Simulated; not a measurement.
# Te4Au4I4, a composed functional: a self-consistent calculation at fixed positions

Program: an electronic-structure code (development build), plane waves with its own PAW datasets. The cell is disordered. It was generated, and needn't be a real material.

## Input

Lengths are in Å, energies in eV and positions fractional. Keys for the starting density, mixing and convergence are left out.

```yaml
crystal:
  lattice:
    - [7.6214, 0.477061, 0.181801]
    - [0.65722, 7.130942, 0.40858]
    - [-1.084057, -0.802351, 7.488771]
  atoms:
    - { symbol: Te, position: [0.470955, 0.096651, 0.067643] }
    - { symbol: Te, position: [0.392778, 0.727743, 0.809298] }
    - { symbol: Te, position: [0.515543, 0.519849, 0.295869] }
    - { symbol: Te, position: [0.009325, 0.916684, 0.945559] }
    - { symbol: Au, position: [0.7913, 0.332691, 0.019764] }
    - { symbol: Au, position: [0.192619, 0.15676, 0.703078] }
    - { symbol: Au, position: [0.549651, 0.306885, 0.655153] }
    - { symbol: Au, position: [0.247602, 0.915423, 0.335226] }
    - { symbol: I, position: [0.855367, 0.149487, 0.40338] }
    - { symbol: I, position: [0.915005, 0.57842, 0.653564] }
    - { symbol: I, position: [0.16881, 0.476504, 0.024175] }
    - { symbol: I, position: [0.857701, 0.716596, 0.248479] }
kpoints:
  mp_grid: { grid: [3, 3, 3], shift: [0.0, 0.0, 0.5] }
magnetization:
  spin_polarized: false
scf:
  occupations: { method: gaussian, width: 0.0383 }
  lower_state_search: "off"
hamiltonian:
  pseudopotentials: { kind: paw }
  xc:
    exchange: { pbe: { weight: 1.0, kappa: 0.747, mu: 0.1818 } }
    correlation: pbe
basis:
  ecutwfc: 420
```

## Result

- Free energy: -110029.5766 eV per cell, -9169.1314 eV per atom (its zero depends on the PAW datasets)
- Energy extrapolated to zero smearing: -110029.5746 eV per cell
- Valence electrons: 208
- k-points at the start of the run: 14
- Spin: not polarised

Electrons near each atom are the smooth valence density's integral over a sphere (radii in Å: Te 1.40, Au 1.40, I 1.40). The spheres may overlap, only waves up to 11 Å⁻¹ are summed, and the values aren't ionic charges.

| Atom | Electrons |
|---|---|
| Te 1 | 13.79 |
| Te 2 | 13.81 |
| Te 3 | 13.82 |
| Te 4 | 13.81 |
| Au 5 | 17.56 |
| Au 6 | 17.55 |
| Au 7 | 17.54 |
| Au 8 | 17.54 |
| I 9 | 14.95 |
| I 10 | 14.96 |
| I 11 | 14.95 |
| I 12 | 14.97 |

Long-wave Fourier components of the smooth valence density, as the integral over the cell of the density times exp(-iG·r), in electrons:

| h k l | d, Å | Re | Im |
|---|---|---|---|
| 0 0 1 | 7.542 | 15.3 | -1.31 |
| 1 0 0 | 7.494 | 8.73 | -4.06 |
| 0 1 0 | 7.080 | -4.89 | -14.4 |
| 1 0 -1 | 5.659 | -12.0 | -6.14 |
| 1 1 0 | 5.577 | 21.7 | -9.86 |
| 0 1 -1 | 5.277 | -20.7 | 8.45 |
| 0 1 1 | 5.054 | 11.6 | -5.31 |
| 1 0 1 | 5.029 | 19.9 | -6.10 |
| 1 -1 0 | 4.803 | -6.04 | -37.6 |
| 1 1 -1 | 4.769 | -10.2 | 20.8 |
| 1 1 1 | 4.244 | -4.60 | 2.11 |
| 1 -1 -1 | 4.138 | -17.6 | 8.17 |
| 1 -1 1 | 3.969 | -14.6 | 10.6 |
| 0 0 2 | 3.771 | -12.0 | -3.47 |

This state isn't known to be the ground state.
